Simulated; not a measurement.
# Br4S4, PBE: a self-consistent calculation at fixed positions

Program: an electronic-structure code (development build), plane waves with its own PAW datasets. The cell is a known structure type with other elements put in, at an estimated volume. It was generated, and needn't be a real material.

## Input

Lengths are in Å, energies in eV and positions fractional. Keys for the starting density, mixing and convergence are left out.

```yaml
crystal:
  lattice:
    - [-13.841001, 0.0, 0.0]
    - [0.0, -3.317354, 2.611482]
    - [0.0, 3.317354, 2.611482]
  atoms:
    - { symbol: Br, position: [0.83361, 0.9389, 0.0611] }
    - { symbol: Br, position: [0.16639, 0.0611, 0.9389] }
    - { symbol: Br, position: [0.66639, 0.4389, 0.5611] }
    - { symbol: Br, position: [0.33361, 0.5611, 0.4389] }
    - { symbol: S, position: [0.94816, 0.1849, 0.4403] }
    - { symbol: S, position: [0.05184, 0.4403, 0.1849] }
    - { symbol: S, position: [0.55184, 0.6849, 0.9403] }
    - { symbol: S, position: [0.44816, 0.9403, 0.6849] }
kpoints:
  mp_grid: { grid: [2, 5, 5], shift: [0.0, 0.5, 0.5] }
magnetization:
  spin_polarized: false
scf:
  occupations: { method: fermi_dirac }
  lower_state_search: "off"
hamiltonian:
  pseudopotentials: { kind: paw }
  xc: pbe
basis:
  ecutwfc: 420
```

## Result

- Free energy: -14740.1827 eV per cell, -1842.5228 eV per atom (its zero depends on the PAW datasets)
- Energy extrapolated to zero smearing: -14740.1824 eV per cell
- Valence electrons: 52
- k-points at the start of the run: 18
- Spin: not polarised

Electrons near each atom are the smooth valence density's integral over a sphere (radii in Å: Br 1.40, S 1.32). The spheres may overlap, only waves up to 11 Å⁻¹ are summed, and the values aren't ionic charges.

| Atom | Electrons |
|---|---|
| Br 1 | 5.98 |
| Br 2 | 5.98 |
| Br 3 | 5.98 |
| Br 4 | 5.98 |
| S 5 | 5.11 |
| S 6 | 5.11 |
| S 7 | 5.11 |
| S 8 | 5.11 |

Long-wave Fourier components of the smooth valence density, as its integral over the cell times exp(-iG·r), in electrons:

| h k l | d, Å | Re | Im |
|---|---|---|---|
| 2 0 0 | 6.920 | 4.38 | 0.00 |
| 1 0 1 | 3.935 | 3.95 | -8.58 |
| 1 0 -1 | 3.935 | 3.95 | 8.58 |
| 1 1 0 | 3.935 | 3.95 | -8.58 |
| 1 -1 0 | 3.935 | 3.95 | 8.58 |
| 2 0 1 | 3.530 | 2.56 | -4.85 |
| 2 0 -1 | 3.530 | -2.56 | -4.85 |
| 2 1 0 | 3.530 | -2.56 | 4.85 |
| 2 -1 0 | 3.530 | 2.56 | 4.85 |
| 4 0 0 | 3.460 | -3.92 | 0.00 |
| 0 1 -1 | 3.317 | 8.99 | 0.00 |
| 1 1 -1 | 3.226 | -11.1 | 0.00 |
| 1 -1 1 | 3.226 | 11.1 | 0.00 |
| 3 0 1 | 3.066 | -12.3 | -3.65 |

This state isn't known to be the ground state.
